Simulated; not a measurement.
# Br2N2Ti2, r2SCAN: a self-consistent calculation at fixed positions

Program: an electronic-structure code (development build), plane waves with its own PAW datasets. The cell is a known structure type with other elements put in, at an estimated volume. It was generated, and needn't be a real material.

## Input

Lengths are in Å, energies in eV and positions fractional. Keys for the starting density, mixing and convergence are left out.

```yaml
crystal:
  lattice:
    - [4.02775194, 0.0, 0.0]
    - [0.0, 3.33310069, 0.0]
    - [0.0, 0.0, 7.98286765]
  atoms:
    - { symbol: Br, position: [0.0, 0.0, 0.33] }
    - { symbol: Br, position: [0.5, 0.5, 0.67] }
    - { symbol: "N", position: [0.0, 0.0, 0.95] }
    - { symbol: "N", position: [0.5, 0.5, 0.05] }
    - { symbol: Ti, position: [0.0, 0.5, 0.1] }
    - { symbol: Ti, position: [0.5, 0.0, 0.9] }
kpoints:
  mp_grid: { grid: [5, 5, 3], shift: [0.0, 0.5, 0.5] }
magnetization:
  spin_polarized: false
scf:
  occupations: { method: gaussian, width: 0.035 }
  lower_state_search: "off"
hamiltonian:
  pseudopotentials: { kind: paw }
  xc: r2scan
basis:
  ecutwfc: 500
```

## Result

- Free energy: -11373.4040 eV per cell, -1895.5673 eV per atom (its zero depends on the PAW datasets)
- Energy extrapolated to zero smearing: -11373.4040 eV per cell
- Valence electrons: 48
- k-points at the start of the run: 18
- Spin: not polarised

Electrons near each atom are the smooth valence density's integral over a sphere (radii in Å: Br 1.40, N 1.02, Ti 1.40). The spheres may overlap, only waves up to 11 Å⁻¹ are summed, and the values aren't ionic charges.

| Atom | Electrons |
|---|---|
| Br 1 | 6.21 |
| Br 2 | 6.21 |
| N 3 | 4.97 |
| N 4 | 4.97 |
| Ti 5 | 11.41 |
| Ti 6 | 11.41 |

Long-wave Fourier components of the smooth valence density, as its integral over the cell times exp(-iG·r), in electrons:

| h k l | d, Å | Re | Im |
|---|---|---|---|
| 0 0 1 | 7.983 | 20.8 | 0.00 |
| 0 0 2 | 3.991 | 7.43 | 0.00 |
| 1 0 1 | 3.596 | 0.00 | -13.7 |
| 1 0 -1 | 3.596 | 0.00 | 13.7 |
| 0 1 1 | 3.076 | 0.00 | 5.42 |
| 0 1 -1 | 3.076 | 0.00 | -5.42 |
| 1 0 2 | 2.835 | 0.00 | -4.91 |
| 1 0 -2 | 2.835 | 0.00 | 4.91 |
| 0 0 3 | 2.661 | 4.18 | 0.00 |
| 1 1 0 | 2.568 | -2.45 | 0.00 |
| 1 -1 0 | 2.568 | -2.45 | 0.00 |
| 0 1 2 | 2.558 | 0.00 | 18.8 |
| 0 1 -2 | 2.558 | 0.00 | -18.8 |
| 1 1 1 | 2.445 | -5.98 | 0.00 |

This state isn't known to be the ground state.
